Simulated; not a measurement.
# Be2Lu2Sb2, PBE: a self-consistent calculation at fixed positions

Program: an electronic-structure code (development build), plane waves with its own PAW datasets. The cell is a known structure type with other elements put in, then strained and with its atoms displaced. It was generated, and needn't be a real material.

## Input

Lengths are in Å, energies in eV and positions fractional. Keys for the starting density, mixing and convergence are left out.

```yaml
crystal:
  lattice:
    - [4.400676, 0.008192, -0.003594]
    - [-2.193243, 3.802115, 0.002992]
    - [-0.005831, 0.002239, 7.12255]
  atoms:
    - { symbol: Be, position: [0.319134, 0.666163, 0.013586] }
    - { symbol: Be, position: [0.664444, 0.321461, 0.502133] }
    - { symbol: Lu, position: [0.970602, 0.985039, 0.159259] }
    - { symbol: Lu, position: [0.031408, 0.019209, 0.670038] }
    - { symbol: Sb, position: [0.315546, 0.660612, 0.401687] }
    - { symbol: Sb, position: [0.621265, 0.287946, 0.888488] }
kpoints:
  mp_grid: { grid: [5, 5, 3], shift: [0.5, 0.0, 0.5] }
magnetization:
  spin_polarized: false
scf:
  occupations: { method: fermi_dirac }
  lower_state_search: "off"
hamiltonian:
  pseudopotentials: { kind: paw }
  xc: pbe
basis:
  ecutwfc: 420
```

## Result

- Free energy: -42619.6353 eV per cell, -7103.2726 eV per atom (its zero depends on the PAW datasets)
- Energy extrapolated to zero smearing: -42619.5727 eV per cell
- Valence electrons: 84
- k-points at the start of the run: 38
- Spin: not polarised

Electrons near each atom are the smooth valence density's integral over a sphere (radii in Å: Be 1.31, Lu 1.40, Sb 1.40). The spheres may overlap, only waves up to 11 Å⁻¹ are summed, and the values aren't ionic charges.

| Atom | Electrons |
|---|---|
| Be 1 | 1.79 |
| Be 2 | 1.78 |
| Lu 3 | 23.00 |
| Lu 4 | 23.05 |
| Sb 5 | 13.27 |
| Sb 6 | 13.31 |

Long-wave Fourier components of the smooth valence density, as its integral over the cell times exp(-iG·r), in electrons:

| h k l | d, Å | Re | Im |
|---|---|---|---|
| 0 0 1 | 7.122 | 0.66 | 1.56 |
| 1 0 0 | 3.816 | 25.3 | -2.72 |
| 0 1 0 | 3.806 | 29.6 | -1.90 |
| 1 -1 0 | 3.804 | 26.4 | -0.16 |
| 0 0 2 | 3.561 | -11.2 | -13.7 |
| 1 0 -1 | 3.365 | 2.46 | 16.3 |
| 1 0 1 | 3.362 | -4.62 | 13.0 |
| 0 1 1 | 3.358 | 17.8 | -8.45 |
| 1 -1 -1 | 3.358 | -11.0 | -10.9 |
| 0 1 -1 | 3.356 | -10.8 | -12.8 |
| 1 -1 1 | 3.353 | 14.5 | -9.45 |
| 1 0 -2 | 2.605 | -18.3 | 34.4 |
| 1 0 2 | 2.602 | -15.5 | -36.3 |
| 1 -1 -2 | 2.602 | -18.2 | 36.3 |

This state isn't known to be the ground state.
